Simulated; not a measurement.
# Sb2O2Br2, revPBE: a self-consistent calculation at fixed positions

Program: an electronic-structure code (development build), plane waves with its own PAW datasets. The cell is a known structure type with other elements put in, at an estimated volume. It was generated, and needn't be a real material.

## Input

Lengths are in Å, energies in eV and positions fractional. Keys for the starting density, mixing and convergence are left out.

```yaml
crystal:
  lattice:
    - [3.893141, 0.0, 0.0]
    - [0.0, 3.893141, 0.0]
    - [0.0, 0.0, 8.029851]
  atoms:
    - { symbol: Sb, position: [0.0, 0.5, 0.154] }
    - { symbol: Sb, position: [0.5, 0.0, 0.846] }
    - { symbol: O, position: [0.0, 0.0, 0.0] }
    - { symbol: O, position: [0.5, 0.5, 0.0] }
    - { symbol: Br, position: [0.0, 0.5, 0.653] }
    - { symbol: Br, position: [0.5, 0.0, 0.347] }
kpoints:
  mp_grid: { grid: [5, 5, 3], shift: [0.5, 0.5, 0.0] }
magnetization:
  spin_polarized: false
scf:
  occupations: { method: fermi_dirac }
  lower_state_search: "off"
hamiltonian:
  pseudopotentials: { kind: paw }
  xc: revpbe
basis:
  ecutwfc: 420
```

## Result

- Free energy: -19694.7123 eV per cell, -3282.4521 eV per atom (its zero depends on the PAW datasets)
- Energy extrapolated to zero smearing: -19694.7123 eV per cell
- Valence electrons: 56
- k-points at the start of the run: 12
- Spin: not polarised

Electrons near each atom are the smooth valence density's integral over a sphere (radii in Å: Sb 1.40, O 0.95, Br 1.40). The spheres may overlap, only waves up to 11 Å⁻¹ are summed, and the values aren't ionic charges.

| Atom | Electrons |
|---|---|
| Sb 1 | 12.77 |
| Sb 2 | 12.77 |
| O 3 | 5.63 |
| O 4 | 5.63 |
| Br 5 | 6.06 |
| Br 6 | 6.06 |

Long-wave Fourier components of the smooth valence density, as its integral over the cell times exp(-iG·r), in electrons:

| h k l | d, Å | Re | Im |
|---|---|---|---|
| 0 0 1 | 8.030 | 19.7 | 0.00 |
| 0 0 2 | 4.015 | -0.44 | 0.00 |
| 0 1 1 | 3.503 | 0.00 | 10.1 |
| 0 1 -1 | 3.503 | 0.00 | -10.1 |
| 1 0 1 | 3.503 | 0.00 | -10.1 |
| 1 0 -1 | 3.503 | 0.00 | 10.1 |
| 0 1 2 | 2.795 | 0.00 | 20.1 |
| 0 1 -2 | 2.795 | 0.00 | -20.1 |
| 1 0 2 | 2.795 | 0.00 | -20.1 |
| 1 0 -2 | 2.795 | 0.00 | 20.1 |
| 1 1 0 | 2.753 | -12.7 | 0.00 |
| 1 -1 0 | 2.753 | -12.7 | 0.00 |
| 0 0 3 | 2.677 | -2.97 | 0.00 |
| 1 1 1 | 2.604 | 1.67 | 0.00 |

This state isn't known to be the ground state.
